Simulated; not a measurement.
# Cl12Ti4, a composed functional: a self-consistent calculation at fixed positions

Program: an electronic-structure code (development build), plane waves with its own PAW datasets. The cell is a known structure type with other elements put in, at an estimated volume. It was generated, and needn't be a real material.

## Input

Lengths are in Å, energies in eV and positions fractional. Keys for the starting density, mixing and convergence are left out.

```yaml
crystal:
  lattice:
    - [3.043234, 4.884104, 0.0]
    - [3.043234, -4.884104, 0.0]
    - [0.20682, 0.0, -11.848645]
  atoms:
    - { symbol: Cl, position: [0.982, 0.648, 0.613] }
    - { symbol: Cl, position: [0.352, 0.018, 0.887] }
    - { symbol: Cl, position: [0.018, 0.352, 0.387] }
    - { symbol: Cl, position: [0.648, 0.982, 0.113] }
    - { symbol: Ti, position: [0.025, 0.975, 0.75] }
    - { symbol: Ti, position: [0.975, 0.025, 0.25] }
    - { symbol: Cl, position: [0.687, 0.013, 0.637] }
    - { symbol: Cl, position: [0.987, 0.313, 0.863] }
    - { symbol: Cl, position: [0.313, 0.987, 0.363] }
    - { symbol: Cl, position: [0.013, 0.687, 0.137] }
    - { symbol: Ti, position: [0.309, 0.691, 0.75] }
    - { symbol: Ti, position: [0.691, 0.309, 0.25] }
    - { symbol: Cl, position: [0.347, 0.353, 0.637] }
    - { symbol: Cl, position: [0.647, 0.653, 0.863] }
    - { symbol: Cl, position: [0.653, 0.647, 0.363] }
    - { symbol: Cl, position: [0.353, 0.347, 0.137] }
kpoints:
  mp_grid: { grid: [4, 4, 2], shift: [0.5, 0.5, 0.5] }
magnetization:
  spin_polarized: false
scf:
  occupations: { method: cold, width: 0.1651 }
  lower_state_search: "off"
hamiltonian:
  pseudopotentials: { kind: paw }
  xc: { exchange: r2scan, correlation: pbesol }
basis:
  ecutwfc: 500
```

## Result

- Free energy: -23099.3259 eV per cell, -1443.7079 eV per atom (its zero depends on the PAW datasets)
- Energy extrapolated to zero smearing: -23099.3259 eV per cell
- Valence electrons: 132
- k-points at the start of the run: 10
- Spin: not polarised

Electrons near each atom are the smooth valence density's integral over a sphere (radii in Å: Cl 1.28, Ti 1.40). The spheres may overlap, only waves up to 11 Å⁻¹ are summed, and the values aren't ionic charges.

| Atom | Electrons |
|---|---|
| Cl 1 | 6.26 |
| Cl 2 | 6.26 |
| Cl 3 | 6.26 |
| Cl 4 | 6.26 |
| Ti 5 | 10.78 |
| Ti 6 | 10.78 |
| Cl 7 | 6.27 |
| Cl 8 | 6.27 |
| Cl 9 | 6.27 |
| Cl 10 | 6.27 |
| Ti 11 | 10.78 |
| Ti 12 | 10.78 |
| Cl 13 | 6.27 |
| Cl 14 | 6.27 |
| Cl 15 | 6.27 |
| Cl 16 | 6.27 |

Long-wave Fourier components of the smooth valence density, as its integral over the cell times exp(-iG·r), in electrons:

| h k l | d, Å | Re | Im |
|---|---|---|---|
| 0 0 2 | 5.924 | -44.0 | 0.00 |
| 0 1 0 | 5.165 | 10.2 | 0.00 |
| 1 0 0 | 5.165 | 10.2 | 0.00 |
| 1 -1 0 | 4.884 | 4.81 | 0.00 |
| 0 1 1 | 4.761 | -13.7 | 0.00 |
| 1 0 1 | 4.761 | 13.7 | 0.00 |
| 0 1 -1 | 4.709 | 20.5 | 0.00 |
| 1 0 -1 | 4.709 | -20.5 | 0.00 |
| 1 -1 1 | 4.516 | -9.45 | 0.00 |
| 1 -1 -1 | 4.516 | 9.45 | 0.00 |
| 0 1 2 | 3.922 | -7.96 | 0.00 |
| 1 0 2 | 3.922 | -7.96 | 0.00 |
| 0 1 -2 | 3.865 | -10.5 | 0.00 |
| 1 0 -2 | 3.865 | -10.5 | 0.00 |

This state isn't known to be the ground state.
